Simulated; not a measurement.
# B2Be8Co4, r2SCAN: a self-consistent calculation at fixed positions

Program: an electronic-structure code (development build), plane waves with its own PAW datasets. The cell is a known structure type with other elements put in, at an estimated volume. It was generated, and needn't be a real material.

## Input

Lengths are in Å, energies in eV and positions fractional. Keys for the starting density, mixing and convergence are left out.

```yaml
crystal:
  lattice:
    - [0.0, 3.97943, 3.97943]
    - [3.97943, 0.0, 3.97943]
    - [3.97943, 3.97943, 0.0]
  atoms:
    - { symbol: B, position: [0.0, 0.0, 0.0] }
    - { symbol: B, position: [0.25, 0.25, 0.25] }
    - { symbol: Be, position: [0.375, 0.375, 0.375] }
    - { symbol: Be, position: [0.375, 0.875, 0.875] }
    - { symbol: Be, position: [0.375, 0.375, 0.875] }
    - { symbol: Be, position: [0.875, 0.375, 0.875] }
    - { symbol: Be, position: [0.875, 0.375, 0.375] }
    - { symbol: Be, position: [0.875, 0.875, 0.875] }
    - { symbol: Be, position: [0.375, 0.875, 0.375] }
    - { symbol: Be, position: [0.875, 0.875, 0.375] }
    - { symbol: Co, position: [0.625, 0.625, 0.625] }
    - { symbol: Co, position: [0.125, 0.625, 0.625] }
    - { symbol: Co, position: [0.625, 0.625, 0.125] }
    - { symbol: Co, position: [0.625, 0.125, 0.625] }
kpoints:
  mp_grid: { grid: [4, 4, 4], shift: [0.0, 0.0, 0.0] }
magnetization:
  spin_polarized: false
scf:
  occupations: { method: gaussian, width: 0.0801 }
  lower_state_search: "off"
hamiltonian:
  pseudopotentials: { kind: paw }
  xc: r2scan
basis:
  ecutwfc: 500
```

## Result

- Free energy: -21569.0821 eV per cell, -1540.6487 eV per atom (its zero depends on the PAW datasets)
- Energy extrapolated to zero smearing: -21569.0563 eV per cell
- Valence electrons: 90
- k-points at the start of the run: 8
- Spin: not polarised

Electrons near each atom are the smooth valence density's integral over a sphere (radii in Å: B 1.15, Be 1.31, Co 1.39). The spheres may overlap, only waves up to 11 Å⁻¹ are summed, and the values aren't ionic charges.

| Atom | Electrons |
|---|---|
| B 1 | 3.05 |
| B 2 | 3.05 |
| Be 3 | 2.96 |
| Be 4 | 2.96 |
| Be 5 | 2.96 |
| Be 6 | 2.96 |
| Be 7 | 2.96 |
| Be 8 | 2.96 |
| Be 9 | 2.96 |
| Be 10 | 2.96 |
| Co 11 | 17.37 |
| Co 12 | 17.37 |
| Co 13 | 17.37 |
| Co 14 | 17.37 |

Long-wave Fourier components of the smooth valence density, as its integral over the cell times exp(-iG·r), in electrons:

| h k l | d, Å | Re | Im |
|---|---|---|---|
| 0 0 1 | 4.595 | -18.8 | 18.8 |
| 0 1 0 | 4.595 | -18.8 | 18.8 |
| 1 0 0 | 4.595 | -18.8 | 18.8 |
| 1 1 1 | 4.595 | -18.8 | -18.8 |
| 0 1 -1 | 2.814 | 2.63 | 0.00 |
| 1 0 -1 | 2.814 | 2.63 | 0.00 |
| 1 1 2 | 2.814 | 2.63 | 0.00 |
| 1 -1 0 | 2.814 | 2.63 | 0.00 |
| 1 2 1 | 2.814 | 2.63 | 0.00 |
| 2 1 1 | 2.814 | 2.63 | 0.00 |
| 1 1 -1 | 2.400 | 16.5 | -16.5 |
| 1 2 0 | 2.400 | 16.5 | 16.5 |
| 2 1 0 | 2.400 | 16.5 | 16.5 |
| 2 2 1 | 2.400 | 16.5 | -16.5 |

This state isn't known to be the ground state.
